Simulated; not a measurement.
# BrCoBa2H2Cl2, a composed functional: a self-consistent calculation at fixed positions

Program: an electronic-structure code (development build), plane waves with its own PAW datasets. The cell is a stack of two films. It was generated, and needn't be a real material.

## Input

Lengths are in Å, energies in eV and positions fractional. Keys for the starting density, mixing and convergence are left out.

```yaml
crystal:
  lattice:
    - [4.343771, -0.000667, 0.009052]
    - [0.000678, -4.430571, 0.003129]
    - [0.021134, -0.007187, 10.201526]
  atoms:
    - { symbol: Br, position: [0.212667, 0.98928, 0.113564] }
    - { symbol: Co, position: [0.712103, 0.480276, 0.110847] }
    - { symbol: Ba, position: [0.714393, 0.238016, 0.354277] }
    - { symbol: Ba, position: [0.232294, 0.723934, 0.753321] }
    - { symbol: H, position: [0.222788, 0.224132, 0.908962] }
    - { symbol: H, position: [0.727177, 0.71363, 0.902349] }
    - { symbol: Cl, position: [0.732177, 0.213711, 0.653593] }
    - { symbol: Cl, position: [0.232149, 0.734157, 0.437869] }
kpoints:
  mp_grid: { grid: [4, 4, 2], shift: [0.5, 0.5, 0.5] }
magnetization:
  spin_polarized: false
scf:
  occupations: { method: fermi_dirac }
  lower_state_search: "off"
hamiltonian:
  pseudopotentials: { kind: paw }
  xc: { exchange: r2scan, correlation: pbe }
basis:
  ecutwfc: 500
```

## Result

- Free energy: -22056.0544 eV per cell, -2757.0068 eV per atom (its zero depends on the PAW datasets)
- Energy extrapolated to zero smearing: -22055.9173 eV per cell
- Valence electrons: 60
- k-points at the start of the run: 16
- Spin: not polarised

Electrons near each atom are the smooth valence density's integral over a sphere (radii in Å: Br 1.40, Co 1.39, Ba 1.40, H 0.66, Cl 1.28). The spheres may overlap, only waves up to 11 Å⁻¹ are summed, and the values aren't ionic charges.

| Atom | Electrons |
|---|---|
| Br 1 | 6.04 |
| Co 2 | 15.90 |
| Ba 3 | 7.40 |
| Ba 4 | 7.34 |
| H 5 | 0.58 |
| H 6 | 0.59 |
| Cl 7 | 6.27 |
| Cl 8 | 6.28 |

Long-wave Fourier components of the smooth valence density, as its integral over the cell times exp(-iG·r), in electrons:

| h k l | d, Å | Re | Im |
|---|---|---|---|
| 0 0 1 | 10.201 | 4.21 | -8.83 |
| 0 0 2 | 5.101 | -2.09 | -12.9 |
| 0 1 0 | 4.431 | -9.69 | -1.48 |
| 1 0 0 | 4.344 | -2.95 | 9.52 |
| 0 1 1 | 4.066 | -12.5 | 6.42 |
| 0 1 -1 | 4.062 | -3.60 | -5.76 |
| 1 0 1 | 4.003 | 8.14 | 8.28 |
| 1 0 -1 | 3.991 | -10.7 | 3.62 |
| 0 0 3 | 3.401 | -3.05 | -21.1 |
| 0 1 2 | 3.347 | -6.02 | 9.57 |
| 0 1 -2 | 3.343 | 2.35 | -7.53 |
| 1 0 2 | 3.314 | 12.1 | 2.72 |
| 1 0 -2 | 3.300 | -12.4 | -1.64 |
| 1 1 0 | 3.102 | 18.2 | -11.4 |

This state isn't known to be the ground state.
